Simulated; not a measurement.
# HfOs2F6, PBE: a self-consistent calculation at fixed positions

Program: an electronic-structure code (development build), plane waves with its own PAW datasets. The cell is a known structure type with other elements put in, then strained and with its atoms displaced. It was generated, and needn't be a real material.

## Input

Lengths are in Å, energies in eV and positions fractional. Keys for the starting density, mixing and convergence are left out.

```yaml
crystal:
  lattice:
    - [2.428889, 4.491601, -0.026737]
    - [-2.478764, 4.520396, 0.04761]
    - [-0.069417, 0.011252, 4.887557]
  atoms:
    - { symbol: Hf, position: [0.022352, 0.96299, 0.01116] }
    - { symbol: Os, position: [0.343242, 0.327954, 0.556063] }
    - { symbol: Os, position: [0.658424, 0.700286, 0.483093] }
    - { symbol: F, position: [0.996304, 0.339655, 0.240481] }
    - { symbol: F, position: [0.677329, 0.998237, 0.279994] }
    - { symbol: F, position: [0.355751, 0.632887, 0.253516] }
    - { symbol: F, position: [0.708639, 0.304151, 0.756723] }
    - { symbol: F, position: [0.31232, 0.024496, 0.741881] }
    - { symbol: F, position: [0.004808, 0.66158, 0.71178] }
kpoints:
  mp_grid: { grid: [4, 4, 4], shift: [0.0, 0.5, 0.5] }
magnetization:
  spin_polarized: false
scf:
  occupations: { method: fermi_dirac }
  lower_state_search: "off"
hamiltonian:
  pseudopotentials: { kind: paw }
  xc: pbe
basis:
  ecutwfc: 420
```

## Result

- Free energy: -43328.6004 eV per cell, -4814.2889 eV per atom (its zero depends on the PAW datasets)
- Energy extrapolated to zero smearing: -43328.4833 eV per cell
- Valence electrons: 100
- k-points at the start of the run: 32
- Spin: not polarised

Electrons near each atom are the smooth valence density's integral over a sphere (radii in Å: Hf 1.40, Os 1.40, F 0.96). The spheres may overlap, only waves up to 11 Å⁻¹ are summed, and the values aren't ionic charges.

| Atom | Electrons |
|---|---|
| Hf 1 | 24.28 |
| Os 2 | 15.55 |
| Os 3 | 15.34 |
| F 4 | 6.73 |
| F 5 | 6.87 |
| F 6 | 6.81 |
| F 7 | 6.80 |
| F 8 | 6.87 |
| F 9 | 6.91 |

Long-wave Fourier components of the smooth valence density, as its integral over the cell times exp(-iG·r), in electrons:

| h k l | d, Å | Re | Im |
|---|---|---|---|
| 0 0 1 | 4.886 | -5.33 | 1.44 |
| 1 1 0 | 4.506 | 7.48 | 3.36 |
| 0 1 0 | 4.329 | 10.4 | 3.41 |
| 1 0 0 | 4.288 | 9.28 | -1.96 |
| 1 1 1 | 3.320 | 27.6 | -3.44 |
| 1 1 -1 | 3.305 | 32.9 | 1.41 |
| 0 1 1 | 3.286 | 29.7 | 0.82 |
| 1 0 -1 | 3.261 | 24.0 | -2.81 |
| 0 1 -1 | 3.196 | 18.7 | 1.77 |
| 1 0 1 | 3.186 | 31.6 | -3.80 |
| 1 2 0 | 2.575 | 14.2 | 1.76 |
| 2 1 0 | 2.549 | 16.5 | -1.49 |
| 1 -1 0 | 2.453 | 14.9 | -2.51 |
| 0 0 2 | 2.443 | -0.21 | -6.13 |

This state isn't known to be the ground state.
